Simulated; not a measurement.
# O10RbNb3Sr2, a composed functional: a self-consistent calculation at fixed positions

Program: an electronic-structure code (development build), plane waves with its own PAW datasets. The cell is strained, with displaced atoms. It was generated, and needn't be a real material.

## Input

Lengths are in Å, energies in eV and positions fractional. Keys for the starting density, mixing and convergence are left out.

```yaml
crystal:
  lattice:
    - [3.86302266, 0.11397217, 0.07351264]
    - [0.11397217, 4.0605386, 0.04987723]
    - [0.28826303, 0.19558215, 15.58437055]
  atoms:
    - { symbol: O, position: [0.99396536, 0.50206038, 0.26428735] }
    - { symbol: O, position: [0.49570083, 0.00675914, 0.26786984] }
    - { symbol: O, position: [0.00199054, 0.49752886, 0.73314966] }
    - { symbol: O, position: [0.50130132, 0.00566791, 0.73532098] }
    - { symbol: O, position: [0.99718729, 0.0009432, 0.39983232] }
    - { symbol: O, position: [0.00273289, 0.00882092, 0.60040089] }
    - { symbol: Rb, position: [0.50630805, 0.50269945, 0.49977783] }
    - { symbol: O, position: [0.00547762, 0.50145021, 0.0008891] }
    - { symbol: O, position: [0.50969631, 0.00847185, 0.99843073] }
    - { symbol: Nb, position: [0.00184038, 0.99719452, 0.00038725] }
    - { symbol: Nb, position: [0.00281272, 0.00458297, 0.29014373] }
    - { symbol: Nb, position: [0.99730917, 0.99899913, 0.71030527] }
    - { symbol: Sr, position: [0.4985274, 0.49142078, 0.14508144] }
    - { symbol: Sr, position: [0.51601126, 0.49172139, 0.85284671] }
    - { symbol: O, position: [0.99813793, 0.00917475, 0.12983915] }
    - { symbol: O, position: [0.00629923, 0.99293385, 0.87041353] }
kpoints:
  mp_grid: { grid: [5, 5, 2], shift: [0.0, 0.0, 0.0] }
magnetization:
  spin_polarized: false
scf:
  occupations: { method: cold, width: 0.0919 }
  lower_state_search: "off"
hamiltonian:
  pseudopotentials: { kind: paw }
  xc: { exchange: r2scan, correlation: pbe }
basis:
  ecutwfc: 500
```

## Result

- Free energy: -29784.7240 eV per cell, -1861.5452 eV per atom (its zero depends on the PAW datasets)
- Energy extrapolated to zero smearing: -29784.7240 eV per cell
- Valence electrons: 128
- k-points at the start of the run: 26
- Spin: not polarised

Electrons near each atom are the smooth valence density's integral over a sphere (radii in Å: O 0.95, Rb 1.40, Nb 1.40, Sr 1.40). The spheres may overlap, only waves up to 11 Å⁻¹ are summed, and the values aren't ionic charges.

| Atom | Electrons |
|---|---|
| O 1 | 5.77 |
| O 2 | 5.85 |
| O 3 | 5.77 |
| O 4 | 5.84 |
| O 5 | 5.83 |
| O 6 | 5.82 |
| Rb 7 | 7.45 |
| O 8 | 5.79 |
| O 9 | 5.87 |
| Nb 10 | 11.96 |
| Nb 11 | 12.29 |
| Nb 12 | 12.26 |
| Sr 13 | 7.99 |
| Sr 14 | 7.99 |
| O 15 | 5.72 |
| O 16 | 5.72 |

Long-wave Fourier components of the smooth valence density, as its integral over the cell times exp(-iG·r), in electrons:

| h k l | d, Å | Re | Im |
|---|---|---|---|
| 0 0 1 | 15.573 | 17.4 | 0.07 |
| 0 0 2 | 7.786 | -13.8 | 0.06 |
| 0 0 3 | 5.191 | 15.9 | -0.35 |
| 0 1 0 | 4.055 | 28.6 | -1.66 |
| 0 1 1 | 3.946 | 0.64 | -0.21 |
| 0 1 -1 | 3.902 | 1.46 | -0.31 |
| 0 0 4 | 3.893 | 22.9 | -0.30 |
| 1 0 0 | 3.856 | 28.2 | 0.70 |
| 1 0 1 | 3.776 | 0.73 | -0.07 |
| 1 0 -1 | 3.712 | 1.56 | 0.19 |
| 0 1 2 | 3.631 | -6.15 | 1.19 |
| 0 1 -2 | 3.562 | -4.75 | 0.07 |
| 1 0 2 | 3.507 | -5.75 | -0.38 |
| 1 0 -2 | 3.407 | -4.85 | 0.55 |

This state isn't known to be the ground state.
